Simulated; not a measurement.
# O8W2Co2, PBE: a self-consistent calculation at fixed positions

Program: an electronic-structure code (development build), plane waves with its own PAW datasets. The cell is disordered. It was generated, and needn't be a real material.

## Input

Lengths are in Å, energies in eV and positions fractional. Keys for the starting density, mixing and convergence are left out.

```yaml
crystal:
  lattice:
    - [4.713207, 0.356962, 0.406516]
    - [-1.012884, 5.509659, 0.772104]
    - [-0.008984, -0.25068, 5.18234]
  atoms:
    - { symbol: O, position: [0.376554, 0.390871, 0.84121] }
    - { symbol: O, position: [0.718539, 0.24712, 0.784371] }
    - { symbol: O, position: [0.009946, 0.48979, 0.795154] }
    - { symbol: O, position: [0.053042, 0.070145, 0.863259] }
    - { symbol: W, position: [0.490823, 0.826477, 0.836046] }
    - { symbol: W, position: [0.830651, 0.120158, 0.364073] }
    - { symbol: O, position: [0.686477, 0.413992, 0.04675] }
    - { symbol: O, position: [0.67986, 0.628333, 0.47193] }
    - { symbol: O, position: [0.297868, 0.825759, 0.409466] }
    - { symbol: O, position: [0.293627, 0.128302, 0.558597] }
    - { symbol: Co, position: [0.958189, 0.724484, 0.112018] }
    - { symbol: Co, position: [0.315796, 0.458357, 0.300644] }
kpoints:
  mp_grid: { grid: [4, 3, 4], shift: [0.5, 0.0, 0.0] }
magnetization:
  spin_polarized: false
scf:
  occupations: { method: fermi_dirac }
  lower_state_search: "off"
hamiltonian:
  pseudopotentials: { kind: paw }
  xc: pbe
basis:
  ecutwfc: 420
```

## Result

- Free energy: -35528.5310 eV per cell, -2960.7109 eV per atom (its zero depends on the PAW datasets)
- Energy extrapolated to zero smearing: -35528.3077 eV per cell
- Valence electrons: 110
- k-points at the start of the run: 24
- Spin: not polarised

Electrons near each atom are the smooth valence density's integral over a sphere (radii in Å: O 0.95, W 1.40, Co 1.39). The spheres may overlap, only waves up to 11 Å⁻¹ are summed, and the values aren't ionic charges.

| Atom | Electrons |
|---|---|
| O 1 | 5.32 |
| O 2 | 5.40 |
| O 3 | 5.32 |
| O 4 | 5.35 |
| W 5 | 11.72 |
| W 6 | 11.72 |
| O 7 | 5.47 |
| O 8 | 5.39 |
| O 9 | 5.36 |
| O 10 | 5.41 |
| Co 11 | 16.47 |
| Co 12 | 16.30 |

Long-wave Fourier components of the smooth valence density, as its integral over the cell times exp(-iG·r), in electrons:

| h k l | d, Å | Re | Im |
|---|---|---|---|
| 0 1 0 | 5.604 | -10.8 | 4.02 |
| 0 0 1 | 5.147 | 4.52 | -7.49 |
| 1 0 0 | 4.705 | 1.33 | -2.36 |
| 0 1 1 | 3.990 | 0.78 | 19.7 |
| 1 -1 0 | 3.797 | 5.04 | 2.67 |
| 1 0 1 | 3.638 | 7.01 | -0.96 |
| 0 1 -1 | 3.618 | -12.4 | -1.18 |
| 1 1 0 | 3.437 | 5.93 | 10.1 |
| 1 0 -1 | 3.328 | 12.2 | 15.0 |
| 1 -1 1 | 3.064 | -1.89 | -21.1 |
| 1 -1 -1 | 3.047 | -2.40 | -3.04 |
| 1 1 1 | 3.039 | 19.1 | -0.65 |
| 0 2 0 | 2.802 | -1.87 | 0.97 |
| 1 1 -1 | 2.706 | -22.4 | 12.8 |

This state isn't known to be the ground state.
